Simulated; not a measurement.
# SnF2N2H4, a composed functional: a self-consistent calculation at fixed positions

Program: an electronic-structure code (development build), plane waves with its own PAW datasets. The cell is strained, with displaced atoms. It was generated, and needn't be a real material.

## Input

Lengths are in Å, energies in eV and positions fractional. Keys for the starting density, mixing and convergence are left out.

```yaml
crystal:
  lattice:
    - [0.032545, 3.326748, 0.072791]
    - [5.438065, -1.609813, -0.103636]
    - [1.45371, -0.095049, -4.939635]
  atoms:
    - { symbol: Sn, position: [0.988833, 0.988505, 0.018162] }
    - { symbol: F, position: [0.911512, 0.771574, 0.737382] }
    - { symbol: F, position: [0.105139, 0.240231, 0.255647] }
    - { symbol: "N", position: [0.603217, 0.205913, 0.774108] }
    - { symbol: "N", position: [0.394618, 0.797495, 0.236433] }
    - { symbol: H, position: [0.616009, 0.221586, 0.57083] }
    - { symbol: H, position: [0.38416, 0.787185, 0.433935] }
    - { symbol: H, position: [0.703368, 0.407215, 0.772701] }
    - { symbol: H, position: [0.330222, 0.60907, 0.230444] }
kpoints:
  mp_grid: { grid: [6, 4, 4], shift: [0.5, 0.5, 0.5] }
magnetization:
  spin_polarized: false
scf:
  occupations: { method: fermi_dirac, width: 0.109 }
  lower_state_search: "off"
hamiltonian:
  pseudopotentials: { kind: paw }
  xc: { exchange: { slater: 0.63, pbe: 0.37 }, correlation: pbesol }
basis:
  ecutwfc: 420
```

## Result

- Free energy: -8310.4142 eV per cell, -923.3794 eV per atom (its zero depends on the PAW datasets)
- Energy extrapolated to zero smearing: -8310.4142 eV per cell
- Valence electrons: 42
- k-points at the start of the run: 48
- Spin: not polarised

Electrons near each atom are the smooth valence density's integral over a sphere (radii in Å: Sn 1.40, F 0.96, N 1.02, H 0.66). The spheres may overlap, only waves up to 11 Å⁻¹ are summed, and the values aren't ionic charges.

| Atom | Electrons |
|---|---|
| Sn 1 | 12.55 |
| F 2 | 6.65 |
| F 3 | 6.65 |
| N 4 | 5.20 |
| N 5 | 5.35 |
| H 6 | 0.92 |
| H 7 | 0.95 |
| H 8 | 0.80 |
| H 9 | 0.89 |

Long-wave Fourier components of the smooth valence density, as its integral over the cell times exp(-iG·r), in electrons:

| h k l | d, Å | Re | Im |
|---|---|---|---|
| 0 1 0 | 5.212 | 14.0 | 0.71 |
| 0 0 1 | 4.918 | 9.94 | -1.21 |
| 0 1 1 | 4.258 | 6.86 | -0.66 |
| 1 0 0 | 3.196 | 10.7 | 0.10 |
| 0 1 -1 | 3.144 | 11.2 | 0.79 |
| 1 -1 0 | 3.138 | 8.66 | -0.22 |
| 1 -1 -1 | 2.818 | -5.85 | 0.97 |
| 1 0 1 | 2.740 | -4.00 | 0.10 |
| 0 2 1 | 2.648 | 8.74 | 0.22 |
| 1 0 -1 | 2.623 | 17.1 | 0.96 |
| 0 2 0 | 2.606 | -8.49 | 1.90 |
| 0 1 2 | 2.530 | 7.00 | -1.13 |
| 1 -1 1 | 2.501 | 18.3 | -0.80 |
| 0 0 2 | 2.459 | -8.83 | -1.59 |

This state isn't known to be the ground state.
